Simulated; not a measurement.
# Eu4Au4Sb4, PBEsol: a self-consistent calculation at fixed positions

Program: an electronic-structure code (development build), plane waves with its own PAW datasets. The cell is a known structure type with other elements put in, at an estimated volume. It was generated, and needn't be a real material.

## Input

Lengths are in Å, energies in eV and positions fractional. Keys for the starting density, mixing and convergence are left out.

```yaml
crystal:
  lattice:
    - [6.535414, 0.0, 0.0]
    - [0.0, 6.487833, 0.0]
    - [-2.612632, 0.0, 7.418958]
  atoms:
    - { symbol: Eu, position: [0.31761, 0.13482, 0.11322] }
    - { symbol: Eu, position: [0.18239, 0.63482, 0.38678] }
    - { symbol: Eu, position: [0.68239, 0.86518, 0.88678] }
    - { symbol: Eu, position: [0.81761, 0.36518, 0.61322] }
    - { symbol: Au, position: [0.92589, 0.10156, 0.314] }
    - { symbol: Au, position: [0.57411, 0.60156, 0.186] }
    - { symbol: Au, position: [0.07411, 0.89844, 0.686] }
    - { symbol: Au, position: [0.42589, 0.39844, 0.814] }
    - { symbol: Sb, position: [0.31759, 0.13233, 0.55401] }
    - { symbol: Sb, position: [0.18241, 0.63233, 0.94599] }
    - { symbol: Sb, position: [0.68241, 0.86767, 0.44599] }
    - { symbol: Sb, position: [0.81759, 0.36767, 0.05401] }
kpoints:
  mp_grid: { grid: [3, 3, 3], shift: [0.0, 0.0, 0.0] }
magnetization:
  spin_polarized: false
scf:
  occupations: { method: gaussian, width: 0.2625 }
  lower_state_search: "off"
hamiltonian:
  pseudopotentials: { kind: paw }
  xc: pbesol
basis:
  ecutwfc: 420
```

## Result

- Free energy: -112299.2302 eV per cell, -9358.2692 eV per atom (its zero depends on the PAW datasets)
- Energy extrapolated to zero smearing: -112297.2507 eV per cell
- Valence electrons: 204
- k-points at the start of the run: 10
- Spin: not polarised

Electrons near each atom are the smooth valence density's integral over a sphere (radii in Å: Eu 1.40, Au 1.40, Sb 1.40). The spheres may overlap, only waves up to 11 Å⁻¹ are summed, and the values aren't ionic charges.

| Atom | Electrons |
|---|---|
| Eu 1 | 14.69 |
| Eu 2 | 14.69 |
| Eu 3 | 14.69 |
| Eu 4 | 14.69 |
| Au 5 | 18.02 |
| Au 6 | 18.02 |
| Au 7 | 18.02 |
| Au 8 | 18.02 |
| Sb 9 | 13.29 |
| Sb 10 | 13.29 |
| Sb 11 | 13.29 |
| Sb 12 | 13.29 |

Long-wave Fourier components of the smooth valence density, as its integral over the cell times exp(-iG·r), in electrons:

| h k l | d, Å | Re | Im |
|---|---|---|---|
| 1 0 -1 | 5.777 | -30.1 | 0.00 |
| 0 1 1 | 4.884 | -23.6 | 0.00 |
| 0 1 -1 | 4.884 | -23.6 | 0.00 |
| 1 1 0 | 4.469 | 16.8 | 0.00 |
| 1 -1 0 | 4.469 | 16.8 | 0.00 |
| 1 1 -1 | 4.315 | 20.5 | 0.00 |
| 1 -1 -1 | 4.315 | -20.5 | 0.00 |
| 1 0 1 | 4.117 | -9.45 | 0.00 |
| 0 0 2 | 3.709 | 0.75 | 0.00 |
| 1 1 1 | 3.476 | -23.7 | 0.00 |
| 1 -1 1 | 3.476 | 23.7 | 0.00 |
| 1 1 -2 | 3.267 | 17.4 | 0.00 |
| 1 -1 -2 | 3.267 | 17.4 | 0.00 |
| 0 2 0 | 3.244 | 5.86 | 0.00 |

This state isn't known to be the ground state.
